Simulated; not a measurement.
# O6Pb2TeMg, LDA: a self-consistent calculation at fixed positions

Program: an electronic-structure code (development build), plane waves with its own PAW datasets. The cell matches entry 1008898 of the Crystallography Open Database, at 1.003 times its volume per atom.

## Input

Lengths are in Å, energies in eV and positions fractional. Keys for the starting density, mixing and convergence are left out.

```yaml
crystal:
  lattice:
    - [0.0, 4.00320323, 4.00320323]
    - [4.00320323, 0.0, 4.00320323]
    - [4.00320323, 4.00320323, 0.0]
  atoms:
    - { symbol: O, position: [0.7392, 0.2608, 0.2608] }
    - { symbol: O, position: [0.2608, 0.7392, 0.2608] }
    - { symbol: O, position: [0.2608, 0.7392, 0.7392] }
    - { symbol: O, position: [0.7392, 0.2608, 0.7392] }
    - { symbol: O, position: [0.2608, 0.2608, 0.7392] }
    - { symbol: O, position: [0.7392, 0.7392, 0.2608] }
    - { symbol: Pb, position: [0.25, 0.25, 0.25] }
    - { symbol: Pb, position: [0.75, 0.75, 0.75] }
    - { symbol: Te, position: [0.5, 0.5, 0.5] }
    - { symbol: Mg, position: [0.0, 0.0, 0.0] }
kpoints:
  mp_grid: { grid: [4, 4, 4], shift: [0.0, 0.0, 0.0] }
magnetization:
  spin_polarized: false
scf:
  occupations: { method: fermi_dirac }
  lower_state_search: "off"
hamiltonian:
  pseudopotentials: { kind: paw }
  xc: lda
basis:
  ecutwfc: 420
```

## Result

- Free energy: -35264.8741 eV per cell, -3526.4874 eV per atom (its zero depends on the PAW datasets)
- Energy extrapolated to zero smearing: -35264.8741 eV per cell
- Valence electrons: 90
- k-points at the start of the run: 8
- Spin: not polarised

Electrons near each atom are the smooth valence density's integral over a sphere (radii in Å: O 0.95, Pb 1.40, Te 1.40, Mg 1.40). The spheres may overlap, only waves up to 11 Å⁻¹ are summed, and the values aren't ionic charges.

| Atom | Electrons |
|---|---|
| O 1 | 5.71 |
| O 2 | 5.71 |
| O 3 | 5.71 |
| O 4 | 5.71 |
| O 5 | 5.71 |
| O 6 | 5.71 |
| Pb 7 | 11.76 |
| Pb 8 | 11.76 |
| Te 9 | 15.51 |
| Mg 10 | 9.56 |

Long-wave Fourier components of the smooth valence density, as its integral over the cell times exp(-iG·r), in electrons:

| h k l | d, Å | Re | Im |
|---|---|---|---|
| 0 0 1 | 4.622 | -5.96 | 0.00 |
| 0 1 0 | 4.622 | -5.96 | 0.00 |
| 1 0 0 | 4.622 | -5.96 | 0.00 |
| 1 1 1 | 4.622 | -5.96 | 0.00 |
| 0 1 1 | 4.003 | 10.6 | 0.00 |
| 1 0 1 | 4.003 | 10.6 | 0.00 |
| 1 1 0 | 4.003 | 10.6 | 0.00 |
| 0 1 -1 | 2.831 | 21.1 | 0.00 |
| 1 0 -1 | 2.831 | 21.1 | 0.00 |
| 1 1 2 | 2.831 | 21.1 | 0.00 |
| 1 2 1 | 2.831 | 21.1 | 0.00 |
| 1 -1 0 | 2.831 | 21.1 | 0.00 |
| 2 1 1 | 2.831 | 21.1 | 0.00 |
| 1 1 -1 | 2.414 | -0.60 | 0.00 |

This state isn't known to be the ground state.
